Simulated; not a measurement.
# Br2F2O2, PBE: a self-consistent calculation at fixed positions

Program: an electronic-structure code (development build), plane waves with its own PAW datasets. The cell is a known structure type with other elements put in, at an estimated volume. It was generated, and needn't be a real material.

## Input

Lengths are in Å, energies in eV and positions fractional. Keys for the starting density, mixing and convergence are left out.

```yaml
crystal:
  lattice:
    - [3.940247, 0.0, 0.0]
    - [-1.970123, 3.412355, 0.0]
    - [-1.970123, 1.137452, 6.53422]
  atoms:
    - { symbol: Br, position: [0.2412, 0.7588, 0.7236] }
    - { symbol: Br, position: [0.7588, 0.2412, 0.2764] }
    - { symbol: F, position: [0.372, 0.628, 0.116] }
    - { symbol: F, position: [0.628, 0.372, 0.884] }
    - { symbol: O, position: [0.117, 0.883, 0.351] }
    - { symbol: O, position: [0.883, 0.117, 0.649] }
kpoints:
  mp_grid: { grid: [5, 5, 3], shift: [0.0, 0.0, 0.0] }
magnetization:
  spin_polarized: false
scf:
  occupations: { method: fermi_dirac, width: 0.0617 }
  lower_state_search: "off"
hamiltonian:
  pseudopotentials: { kind: paw }
  xc: pbe
basis:
  ecutwfc: 420
```

## Result

- Free energy: -8304.3515 eV per cell, -1384.0586 eV per atom (its zero depends on the PAW datasets)
- Energy extrapolated to zero smearing: -8304.3172 eV per cell
- Valence electrons: 40
- k-points at the start of the run: 24
- Spin: not polarised

Electrons near each atom are the smooth valence density's integral over a sphere (radii in Å: Br 1.40, F 0.96, O 0.95). The spheres may overlap, only waves up to 11 Å⁻¹ are summed, and the values aren't ionic charges.

| Atom | Electrons |
|---|---|
| Br 1 | 5.58 |
| Br 2 | 5.58 |
| F 3 | 6.55 |
| F 4 | 6.55 |
| O 5 | 5.30 |
| O 6 | 5.30 |

Long-wave Fourier components of the smooth valence density, as its integral over the cell times exp(-iG·r), in electrons:

| h k l | d, Å | Re | Im |
|---|---|---|---|
| 0 0 1 | 6.534 | 1.53 | 0.00 |
| 0 1 0 | 3.362 | -0.72 | 0.00 |
| 1 0 0 | 3.362 | -0.72 | 0.00 |
| 1 -1 -1 | 3.362 | -0.72 | 0.00 |
| 0 0 2 | 3.267 | -7.04 | 0.00 |
| 0 1 1 | 3.223 | -5.41 | 0.00 |
| 1 0 -1 | 3.223 | -5.41 | 0.00 |
| 1 -1 0 | 3.223 | -5.41 | 0.00 |
| 0 1 -1 | 2.800 | -14.1 | 0.00 |
| 1 0 1 | 2.800 | -14.1 | 0.00 |
| 1 -1 -2 | 2.800 | -14.1 | 0.00 |
| 0 1 2 | 2.574 | 0.80 | 0.00 |
| 1 0 -2 | 2.574 | 0.80 | 0.00 |
| 1 -1 1 | 2.574 | 0.80 | 0.00 |

This state isn't known to be the ground state.
